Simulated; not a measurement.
# Ba4Ge2Ga2N2, a composed functional: a self-consistent calculation at fixed positions

Program: an electronic-structure code (development build), plane waves with its own PAW datasets. The cell is strained, with displaced atoms. It was generated, and needn't be a real material.

## Input

Lengths are in Å, energies in eV and positions fractional. Keys for the starting density, mixing and convergence are left out.

```yaml
crystal:
  lattice:
    - [7.164536, -0.050957, 0.041869]
    - [-0.029594, 4.12083, -0.05002]
    - [-2.926346, -0.083539, 8.500101]
  atoms:
    - { symbol: Ba, position: [0.79622, 0.254264, 0.03595] }
    - { symbol: Ba, position: [0.204953, 0.755188, 0.96471] }
    - { symbol: Ba, position: [0.812792, 0.259979, 0.616143] }
    - { symbol: Ba, position: [0.191623, 0.756092, 0.382323] }
    - { symbol: Ge, position: [0.339239, 0.248638, 0.697802] }
    - { symbol: Ge, position: [0.661139, 0.741111, 0.300244] }
    - { symbol: Ga, position: [0.454293, 0.258428, 0.246425] }
    - { symbol: Ga, position: [0.540675, 0.751431, 0.756661] }
    - { symbol: "N", position: [0.188947, 0.243361, 0.174366] }
    - { symbol: "N", position: [0.811159, 0.742851, 0.824361] }
kpoints:
  mp_grid: { grid: [2, 3, 1], shift: [0, 0, 0] }
magnetization:
  spin_polarized: false
scf:
  occupations: { method: fermi_dirac }
hamiltonian:
  pseudopotentials: { kind: paw }
  xc: { preset: r2scan0, exx: 0.055 }
basis:
  ecutwfc: 500
```

## Result

The hybrid ran on the mesh above. Its free energy and density were then corrected to a 3×5×2 mesh, by adding the change that an r2SCAN run showed between the two meshes.

- Free energy: -40820.0952 eV per cell, -4082.0095 eV per atom (its zero depends on the PAW datasets)
- Valence electrons: 104
- k-points at the start of the run: 4
- Spin: not polarised

Electrons near each atom are the smooth valence density's integral over a sphere (radii in Å: Ba 1.40, Ge 1.40, Ga 1.40, N 1.02). The spheres may overlap, only waves up to 11 Å⁻¹ are summed, and the values aren't ionic charges.

| Atom | Electrons |
|---|---|
| Ba 1 | 7.43 |
| Ba 2 | 7.42 |
| Ba 3 | 7.40 |
| Ba 4 | 7.42 |
| Ge 5 | 13.04 |
| Ge 6 | 13.03 |
| Ga 7 | 12.62 |
| Ga 8 | 12.55 |
| N 9 | 4.89 |
| N 10 | 4.85 |

Long-wave Fourier components of the smooth valence density, as its integral over the cell times exp(-iG·r), in electrons:

| h k l | d, Å | Re | Im |
|---|---|---|---|
| 0 0 1 | 8.515 | 0.76 | -0.14 |
| 1 0 0 | 6.787 | -23.0 | -0.43 |
| 1 0 -1 | 6.399 | 4.98 | 0.12 |
| 1 0 1 | 4.633 | 5.88 | 0.12 |
| 1 0 -2 | 4.275 | 35.3 | 0.64 |
| 0 0 2 | 4.258 | -33.6 | 0.11 |
| 0 1 0 | 4.120 | -1.11 | 0.00 |
| 0 1 -1 | 3.744 | 2.59 | -0.39 |
| 0 1 1 | 3.674 | -2.14 | 1.06 |
| 2 0 -1 | 3.570 | 14.7 | -0.83 |
| 1 -1 0 | 3.555 | 14.5 | -1.21 |
| 1 1 0 | 3.489 | -13.3 | -1.61 |
| 1 -1 -1 | 3.467 | 2.88 | 1.68 |
| 1 1 -1 | 3.461 | -2.53 | 0.78 |

This state isn't known to be the ground state.
